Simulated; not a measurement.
# Rh9La3, PBE: a self-consistent calculation at fixed positions

Program: an electronic-structure code (development build), plane waves with its own PAW datasets. The cell matches entry 1539391 of the Crystallography Open Database, at 0.998 times its volume per atom.

## Input

Lengths are in Å, energies in eV and positions fractional. Keys for the starting density, mixing and convergence are left out.

```yaml
crystal:
  lattice:
    - [2.660903, 4.608819, 0.0]
    - [-2.660903, 4.608819, 0.0]
    - [-2.660903, 1.53627, 8.813056]
  atoms:
    - { symbol: Rh, position: [0.5831, 0.8338, 0.2487] }
    - { symbol: Rh, position: [0.5831, 0.3344, 0.2487] }
    - { symbol: Rh, position: [0.0825, 0.3344, 0.2487] }
    - { symbol: Rh, position: [0.4169, 0.1662, 0.7513] }
    - { symbol: Rh, position: [0.9175, 0.6656, 0.7513] }
    - { symbol: Rh, position: [0.4169, 0.6656, 0.7513] }
    - { symbol: La, position: [0.1414, 0.7172, 0.4242] }
    - { symbol: La, position: [0.8586, 0.2828, 0.5758] }
    - { symbol: Rh, position: [0.5, 0.0, 0.5] }
    - { symbol: Rh, position: [0.3336, 0.3328, 0.0008] }
    - { symbol: Rh, position: [0.6664, 0.6672, 0.9992] }
    - { symbol: La, position: [0.0, 0.0, 0.0] }
kpoints:
  mp_grid: { grid: [4, 4, 2], shift: [0.0, 0.5, 0.0] }
magnetization:
  spin_polarized: false
scf:
  occupations: { method: gaussian, width: 0.0193 }
  lower_state_search: "off"
hamiltonian:
  pseudopotentials: { kind: paw }
  xc: pbe
basis:
  ecutwfc: 420
```

## Result

- Free energy: -76382.2141 eV per cell, -6365.1845 eV per atom (its zero depends on the PAW datasets)
- Energy extrapolated to zero smearing: -76382.2116 eV per cell
- Valence electrons: 186
- k-points at the start of the run: 12
- Spin: not polarised

Electrons near each atom are the smooth valence density's integral over a sphere (radii in Å: Rh 1.40, La 1.40). The spheres may overlap, only waves up to 11 Å⁻¹ are summed, and the values aren't ionic charges.

| Atom | Electrons |
|---|---|
| Rh 1 | 16.38 |
| Rh 2 | 16.38 |
| Rh 3 | 16.38 |
| Rh 4 | 16.38 |
| Rh 5 | 16.38 |
| Rh 6 | 16.38 |
| La 7 | 8.38 |
| La 8 | 8.38 |
| Rh 9 | 16.38 |
| Rh 10 | 16.31 |
| Rh 11 | 16.31 |
| La 12 | 8.25 |

Long-wave Fourier components of the smooth valence density, as its integral over the cell times exp(-iG·r), in electrons:

| h k l | d, Å | Re | Im |
|---|---|---|---|
| 0 0 1 | 8.813 | 9.33 | 0.00 |
| 0 1 1 | 4.540 | -35.9 | 0.00 |
| 1 1 0 | 4.540 | -36.0 | 0.00 |
| 1 0 0 | 4.540 | -36.0 | 0.00 |
| 0 0 2 | 4.407 | -26.4 | 0.00 |
| 0 1 0 | 4.352 | -9.82 | 0.00 |
| 1 1 1 | 4.352 | -9.83 | 0.00 |
| 1 0 -1 | 4.352 | -9.83 | 0.00 |
| 1 1 -1 | 3.780 | 7.64 | 0.00 |
| 0 1 2 | 3.780 | 7.62 | 0.00 |
| 1 0 1 | 3.780 | 7.64 | 0.00 |
| 0 1 -1 | 3.474 | -0.99 | 0.00 |
| 1 0 -2 | 3.474 | -0.97 | 0.00 |
| 1 1 2 | 3.474 | -0.97 | 0.00 |

This state isn't known to be the ground state.
